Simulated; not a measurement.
# CuLi2O2, a composed functional: a self-consistent calculation at fixed positions

Program: an electronic-structure code (development build), plane waves with its own PAW datasets. The cell is a known structure type with other elements put in, at an estimated volume. It was generated, and needn't be a real material.

## Input

Lengths are in Å, energies in eV and positions fractional. Keys for the starting density, mixing and convergence are left out.

```yaml
crystal:
  lattice:
    - [0.0, 2.830575, 0.0]
    - [3.812465, 0.0, 0.0]
    - [1.906233, 1.415287, -4.596756]
  atoms:
    - { symbol: Cu, position: [0.0, 0.5, 0.0], spin: 1.0 }
    - { symbol: Li, position: [0.293, 0.793, 0.414] }
    - { symbol: Li, position: [0.707, 0.207, 0.586] }
    - { symbol: O, position: [0.356, 0.356, 0.288] }
    - { symbol: O, position: [0.644, 0.644, 0.712] }
kpoints:
  mp_grid: { grid: [7, 5, 4], shift: [0, 0, 0] }
magnetization:
  spin_polarized: true
scf:
  occupations: { method: fermi_dirac, width: 0.15 }
hamiltonian:
  pseudopotentials: { kind: paw }
  xc:
    exchange: pbe
    correlation: pbe
    exx: { coeff: 0.217, omega: 0.126 }
basis:
  ecutwfc: 420
```

## Result

- Free energy: -8170.5507 eV per cell, -1634.1101 eV per atom (its zero depends on the PAW datasets)
- Energy extrapolated to zero smearing: -8170.5507 eV per cell
- Valence electrons: 37
- k-points at the start of the run: 71
- Spin: collinear
- Total spin moment of the cell: about 1.0 μB

Electrons near each atom are the smooth valence density's integral over a sphere (radii in Å: Cu 1.40, Li 1.40, O 0.95). The spheres may overlap, only waves up to 11 Å⁻¹ are summed, and the values aren't ionic charges. The spin moments are the program's own, from other spheres that don't overlap.

| Atom | Electrons | Spin moment, μB |
|---|---|---|
| Cu 1 | 19.16 | 0.69 |
| Li 2 | 3.69 | 0.00 |
| Li 3 | 3.69 | 0.00 |
| O 4 | 5.75 | 0.16 |
| O 5 | 5.75 | 0.16 |

Long-wave Fourier components of the smooth valence density, as its integral over the cell times exp(-iG·r), in electrons:

| h k l | d, Å | Re | Im |
|---|---|---|---|
| 0 0 1 | 4.597 | 9.99 | 0.00 |
| 0 1 0 | 3.522 | -20.5 | 0.00 |
| 0 1 1 | 3.522 | -20.5 | 0.00 |
| 1 0 0 | 2.705 | 7.56 | 0.00 |
| 1 0 1 | 2.705 | 7.56 | 0.00 |
| 0 1 2 | 2.389 | -8.36 | 0.00 |
| 0 1 -1 | 2.389 | -8.36 | 0.00 |
| 0 0 2 | 2.298 | 7.75 | 0.00 |
| 1 -1 0 | 2.273 | -8.60 | 0.00 |
| 1 1 1 | 2.273 | -8.60 | 0.00 |
| 1 0 2 | 2.079 | 19.9 | 0.00 |
| 1 0 -1 | 2.079 | 19.9 | 0.00 |
| 1 1 2 | 2.037 | -10.4 | 0.00 |
| 1 -1 1 | 2.037 | -10.4 | 0.00 |

This state isn't known to be the ground state.
